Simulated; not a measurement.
# YRu2Ge2, r2SCAN: a self-consistent calculation at fixed positions

Program: an electronic-structure code (development build), plane waves with its own PAW datasets. The cell is strained, with displaced atoms. It was generated, and needn't be a real material.

## Input

Lengths are in Å, energies in eV and positions fractional. Keys for the starting density, mixing and convergence are left out.

```yaml
crystal:
  lattice:
    - [0.038173, 4.264391, -0.018911]
    - [4.21308, 0.038173, 0.031302]
    - [2.089187, 2.173297, -5.051129]
  atoms:
    - { symbol: "Y", position: [0.988984, 0.01722, 0.987704] }
    - { symbol: Ru, position: [0.747837, 0.251243, 0.487138] }
    - { symbol: Ru, position: [0.251659, 0.742372, 0.503206] }
    - { symbol: Ge, position: [0.387788, 0.37372, 0.234007] }
    - { symbol: Ge, position: [0.608494, 0.631414, 0.760386] }
kpoints:
  mp_grid: { grid: [5, 5, 4], shift: [0.0, 0.5, 0.0] }
magnetization:
  spin_polarized: false
scf:
  occupations: { method: fermi_dirac }
  lower_state_search: "off"
hamiltonian:
  pseudopotentials: { kind: paw }
  xc: r2scan
basis:
  ecutwfc: 500
```

## Result

- Free energy: -24250.1407 eV per cell, -4850.0281 eV per atom (its zero depends on the PAW datasets)
- Energy extrapolated to zero smearing: -24250.0835 eV per cell
- Valence electrons: 71
- k-points at the start of the run: 51
- Spin: not polarised

Electrons near each atom are the smooth valence density's integral over a sphere (radii in Å: Y 1.40, Ru 1.40, Ge 1.40). The spheres may overlap, only waves up to 11 Å⁻¹ are summed, and the values aren't ionic charges.

| Atom | Electrons |
|---|---|
| Y 1 | 8.76 |
| Ru 2 | 15.27 |
| Ru 3 | 15.27 |
| Ge 4 | 13.44 |
| Ge 5 | 13.43 |

Long-wave Fourier components of the smooth valence density, as its integral over the cell times exp(-iG·r), in electrons:

| h k l | d, Å | Re | Im |
|---|---|---|---|
| 0 0 1 | 5.057 | -16.6 | -0.15 |
| 1 0 1 | 3.942 | -7.29 | 0.59 |
| 1 0 0 | 3.916 | -10.5 | 0.28 |
| 0 1 0 | 3.909 | -9.18 | -0.51 |
| 0 1 1 | 3.868 | -11.0 | -0.27 |
| 1 1 1 | 3.024 | 5.22 | -0.56 |
| 1 -1 0 | 2.970 | 5.01 | 1.81 |
| 1 0 2 | 2.656 | 14.1 | 1.42 |
| 0 1 -1 | 2.651 | 17.6 | -1.23 |
| 1 0 -1 | 2.633 | 14.0 | -0.08 |
| 0 1 2 | 2.613 | 15.5 | 0.49 |
| 1 1 0 | 2.600 | 22.2 | 0.20 |
| 1 1 2 | 2.591 | 22.5 | 1.91 |
| 1 -1 1 | 2.580 | 20.0 | 1.24 |

This state isn't known to be the ground state.
